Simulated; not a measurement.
# HfCl6Rb2, r2SCAN: a self-consistent calculation at fixed positions

Program: an electronic-structure code (development build), plane waves with its own PAW datasets. The cell is a known structure type with other elements put in, at an estimated volume. It was generated, and needn't be a real material.

## Input

Lengths are in Å, energies in eV and positions fractional. Keys for the starting density, mixing and convergence are left out.

```yaml
crystal:
  lattice:
    - [7.038337, 0.0, 0.0]
    - [-3.519169, 6.095379, 0.0]
    - [0.0, 0.0, 5.524877]
  atoms:
    - { symbol: Hf, position: [0.0, 0.0, 0.0] }
    - { symbol: Cl, position: [0.167, 0.833, 0.206] }
    - { symbol: Cl, position: [0.167, 0.334, 0.206] }
    - { symbol: Cl, position: [0.666, 0.833, 0.206] }
    - { symbol: Cl, position: [0.833, 0.167, 0.794] }
    - { symbol: Cl, position: [0.334, 0.167, 0.794] }
    - { symbol: Cl, position: [0.833, 0.666, 0.794] }
    - { symbol: Rb, position: [0.3333, 0.6667, 0.691] }
    - { symbol: Rb, position: [0.6667, 0.3333, 0.309] }
kpoints:
  mp_grid: { grid: [3, 3, 3], shift: [0.0, 0.0, 0.5] }
magnetization:
  spin_polarized: false
scf:
  occupations: { method: fermi_dirac }
  lower_state_search: "off"
hamiltonian:
  pseudopotentials: { kind: paw }
  xc: r2scan
basis:
  ecutwfc: 500
```

## Result

- Free energy: -28809.3751 eV per cell, -3201.0417 eV per atom (its zero depends on the PAW datasets)
- Energy extrapolated to zero smearing: -28809.3751 eV per cell
- Valence electrons: 86
- k-points at the start of the run: 10
- Spin: not polarised

Electrons near each atom are the smooth valence density's integral over a sphere (radii in Å: Hf 1.40, Cl 1.28, Rb 1.40). The spheres may overlap, only waves up to 11 Å⁻¹ are summed, and the values aren't ionic charges.

| Atom | Electrons |
|---|---|
| Hf 1 | 24.38 |
| Cl 2 | 6.35 |
| Cl 3 | 6.35 |
| Cl 4 | 6.35 |
| Cl 5 | 6.35 |
| Cl 6 | 6.35 |
| Cl 7 | 6.35 |
| Rb 8 | 7.45 |
| Rb 9 | 7.45 |

Long-wave Fourier components of the smooth valence density, as the integral over the cell of the density times exp(-iG·r), in electrons:

| h k l | d, Å | Re | Im |
|---|---|---|---|
| 1 -1 0 | 6.095 | 21.8 | 0.00 |
| 0 1 0 | 6.095 | 21.8 | 0.00 |
| 1 0 0 | 6.095 | 21.8 | 0.00 |
| 0 0 1 | 5.525 | 27.0 | 0.00 |
| 1 -1 1 | 4.093 | 22.7 | 0.00 |
| 1 -1 -1 | 4.093 | 24.6 | 0.00 |
| 0 1 1 | 4.093 | 22.7 | 0.00 |
| 0 1 -1 | 4.093 | 24.6 | 0.00 |
| 1 0 1 | 4.093 | 24.6 | 0.00 |
| 1 0 -1 | 4.093 | 22.7 | 0.00 |
| 2 -1 0 | 3.519 | 20.2 | 0.00 |
| 1 -2 0 | 3.519 | 20.2 | 0.00 |
| 1 1 0 | 3.519 | 20.2 | 0.00 |
| 2 -2 0 | 3.048 | 2.31 | 0.00 |

This state isn't known to be the ground state.
